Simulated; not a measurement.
# Tb2Re2Si2S2NdRb, r2SCAN: a self-consistent calculation at fixed positions

Program: an electronic-structure code (development build), plane waves with its own PAW datasets. The cell is a stack of two films. It was generated, and needn't be a real material.

## Input

Lengths are in Å, energies in eV and positions fractional. Keys for the starting density, mixing and convergence are left out.

```yaml
crystal:
  lattice:
    - [4.16045, 0.00897, 0.034304]
    - [0.018981, 8.958921, 0.04101]
    - [0.061566, 0.034783, 7.53175]
  atoms:
    - { symbol: Tb, position: [0.84775, 0.996637, 0.129376] }
    - { symbol: Tb, position: [0.321255, 0.360272, 0.205331] }
    - { symbol: Re, position: [0.83365, 0.612426, 0.064039] }
    - { symbol: Re, position: [0.34494, 0.737069, 0.255021] }
    - { symbol: Si, position: [0.842973, 0.570492, 0.373414] }
    - { symbol: Si, position: [0.32479, 0.018618, 0.401276] }
    - { symbol: S, position: [0.949336, 0.458672, 0.688615] }
    - { symbol: S, position: [0.944952, 0.027963, 0.756302] }
    - { symbol: Nd, position: [0.442904, 0.245934, 0.734598] }
    - { symbol: Rb, position: [0.461737, 0.743681, 0.726494] }
kpoints:
  mp_grid: { grid: [4, 2, 3], shift: [0.0, 0.0, 0.0] }
magnetization:
  spin_polarized: false
scf:
  occupations: { method: fermi_dirac }
  lower_state_search: standard
hamiltonian:
  pseudopotentials: { kind: paw }
  xc: r2scan
basis:
  ecutwfc: 500
```

## Result

- Free energy: -55375.6804 eV per cell, -5537.5680 eV per atom (its zero depends on the PAW datasets)
- Energy extrapolated to zero smearing: -55375.2893 eV per cell
- Valence electrons: 111
- k-points at the start of the run: 14
- Spin: not polarised

Electrons near each atom are the smooth valence density's integral over a sphere (radii in Å: Tb 1.40, Re 1.40, Si 1.40, S 1.32, Nd 1.40, Rb 1.40). The spheres may overlap, only waves up to 11 Å⁻¹ are summed, and the values aren't ionic charges.

| Atom | Electrons |
|---|---|
| Tb 1 | 16.73 |
| Tb 2 | 16.72 |
| Re 3 | 13.48 |
| Re 4 | 13.36 |
| Si 5 | 3.38 |
| Si 6 | 3.04 |
| S 7 | 5.29 |
| S 8 | 5.32 |
| Nd 9 | 11.46 |
| Rb 10 | 7.51 |

Long-wave Fourier components of the smooth valence density, as its integral over the cell times exp(-iG·r), in electrons:

| h k l | d, Å | Re | Im |
|---|---|---|---|
| 0 1 0 | 8.959 | -4.86 | 4.01 |
| 0 0 1 | 7.531 | 19.5 | -22.2 |
| 0 1 1 | 5.791 | 11.7 | 7.46 |
| 0 1 -1 | 5.739 | -10.0 | 0.17 |
| 0 2 0 | 4.479 | -1.49 | -0.62 |
| 1 0 0 | 4.160 | -4.89 | -2.84 |
| 0 2 1 | 3.865 | 15.4 | -11.7 |
| 0 2 -1 | 3.834 | 2.01 | 2.93 |
| 1 1 0 | 3.779 | -2.31 | 13.8 |
| 1 -1 0 | 3.767 | 15.2 | 6.13 |
| 0 0 2 | 3.765 | -34.5 | -29.3 |
| 1 0 1 | 3.667 | 2.22 | 9.81 |
| 1 0 -1 | 3.616 | 15.0 | 15.1 |
| 0 1 2 | 3.483 | -0.41 | 6.79 |

This state isn't known to be the ground state.
